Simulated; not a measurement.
# Cd4Ti4O12, PBE +U: a self-consistent calculation at fixed positions

Program: an electronic-structure code (development build), plane waves with its own PAW datasets. The cell matches entry 1010027 of the Crystallography Open Database, at 1.037 times its volume per atom.

## Input

Lengths are in Å, energies in eV and positions fractional. Keys for the starting density, mixing and convergence are left out.

```yaml
crystal:
  lattice:
    - [11.78152049, 0.0, 0.0]
    - [3.49569049, 4.74143446, 0.0]
    - [3.49569049, 1.76580093, 4.40035741]
  atoms:
    - { symbol: Cd, position: [0.171, 0.342, 0.342] }
    - { symbol: Cd, position: [0.671, 0.342, 0.342] }
    - { symbol: Cd, position: [0.329, 0.658, 0.658] }
    - { symbol: Cd, position: [0.829, 0.658, 0.658] }
    - { symbol: Ti, position: [0.078, 0.156, 0.156], spin: 1.0 }
    - { symbol: Ti, position: [0.578, 0.156, 0.156], spin: 1.0 }
    - { symbol: Ti, position: [0.422, 0.844, 0.844], spin: 1.0 }
    - { symbol: Ti, position: [0.922, 0.844, 0.844], spin: 1.0 }
    - { symbol: O, position: [0.27, 0.97, 0.26] }
    - { symbol: O, position: [0.77, 0.97, 0.26] }
    - { symbol: O, position: [0.13, 0.54, 0.97] }
    - { symbol: O, position: [0.63, 0.54, 0.97] }
    - { symbol: O, position: [0.485, 0.26, 0.54] }
    - { symbol: O, position: [0.985, 0.26, 0.54] }
    - { symbol: O, position: [0.23, 0.03, 0.74] }
    - { symbol: O, position: [0.73, 0.03, 0.74] }
    - { symbol: O, position: [0.37, 0.46, 0.03] }
    - { symbol: O, position: [0.87, 0.46, 0.03] }
    - { symbol: O, position: [0.015, 0.74, 0.46] }
    - { symbol: O, position: [0.515, 0.74, 0.46] }
kpoints:
  mp_grid: { grid: [2, 4, 4], shift: [0.5, 0.0, 0.0] }
magnetization:
  spin_polarized: true
scf:
  occupations: { method: fermi_dirac, width: 0.0905 }
hamiltonian:
  pseudopotentials: { kind: paw }
  xc: pbe
  hubbard:
    projectors: all-electron-ortho-atomic
    sites: [{ species: Ti, l: d, u_eff: 6.42 }]
basis:
  ecutwfc: 420
```

## Result

- Free energy: -49804.7717 eV per cell, -2490.2386 eV per atom (its zero depends on the PAW datasets)
- Energy extrapolated to zero smearing: -49804.6497 eV per cell
- Valence electrons: 200
- k-points at the start of the run: 16 (the crystal's symmetry wasn't imposed)
- Spin: collinear
- Total spin moment of the cell: about 0.6 μB

Electrons near each atom are the smooth valence density's integral over a sphere (radii in Å: Cd 1.40, Ti 1.40, O 0.95). The spheres may overlap, only waves up to 11 Å⁻¹ are summed, and the values aren't ionic charges. The spin moments are the program's own, from other spheres that don't overlap.

| Atom | Electrons | Spin moment, μB |
|---|---|---|
| Cd 1 | 19.52 | -0.16 |
| Cd 2 | 19.52 | -0.16 |
| Cd 3 | 19.52 | -0.16 |
| Cd 4 | 19.52 | -0.16 |
| Ti 5 | 10.72 | 0.75 |
| Ti 6 | 10.72 | 0.75 |
| Ti 7 | 10.72 | 0.75 |
| Ti 8 | 10.72 | 0.75 |
| O 9 | 5.70 | -0.22 |
| O 10 | 5.70 | -0.22 |
| O 11 | 5.71 | -0.19 |
| O 12 | 5.71 | -0.19 |
| O 13 | 5.70 | -0.22 |
| O 14 | 5.70 | -0.22 |
| O 15 | 5.70 | -0.22 |
| O 16 | 5.70 | -0.22 |
| O 17 | 5.71 | -0.19 |
| O 18 | 5.71 | -0.19 |
| O 19 | 5.70 | -0.22 |
| O 20 | 5.70 | -0.22 |

Long-wave Fourier components of the smooth valence density, as its integral over the cell times exp(-iG·r), in electrons:

| h k l | d, Å | Re | Im |
|---|---|---|---|
| 2 1 1 | 5.029 | 37.9 | 0.00 |
| 2 0 0 | 4.400 | -16.6 | 0.00 |
| 0 1 0 | 4.400 | -16.6 | 0.00 |
| 0 0 1 | 4.400 | -16.5 | 0.00 |
| 0 1 1 | 3.928 | -49.4 | 0.00 |
| 2 0 1 | 3.928 | -49.5 | 0.00 |
| 2 1 0 | 3.928 | -49.3 | 0.00 |
| 4 1 1 | 2.917 | -45.5 | 0.00 |
| 2 2 1 | 2.917 | -45.5 | 0.00 |
| 2 1 2 | 2.917 | -45.8 | 0.00 |
| 2 -1 0 | 2.656 | 52.8 | 0.00 |
| 2 0 -1 | 2.656 | 52.8 | 0.00 |
| 0 1 -1 | 2.656 | 52.9 | 0.00 |
| 2 2 2 | 2.523 | -8.28 | 0.00 |

This state isn't known to be the ground state.
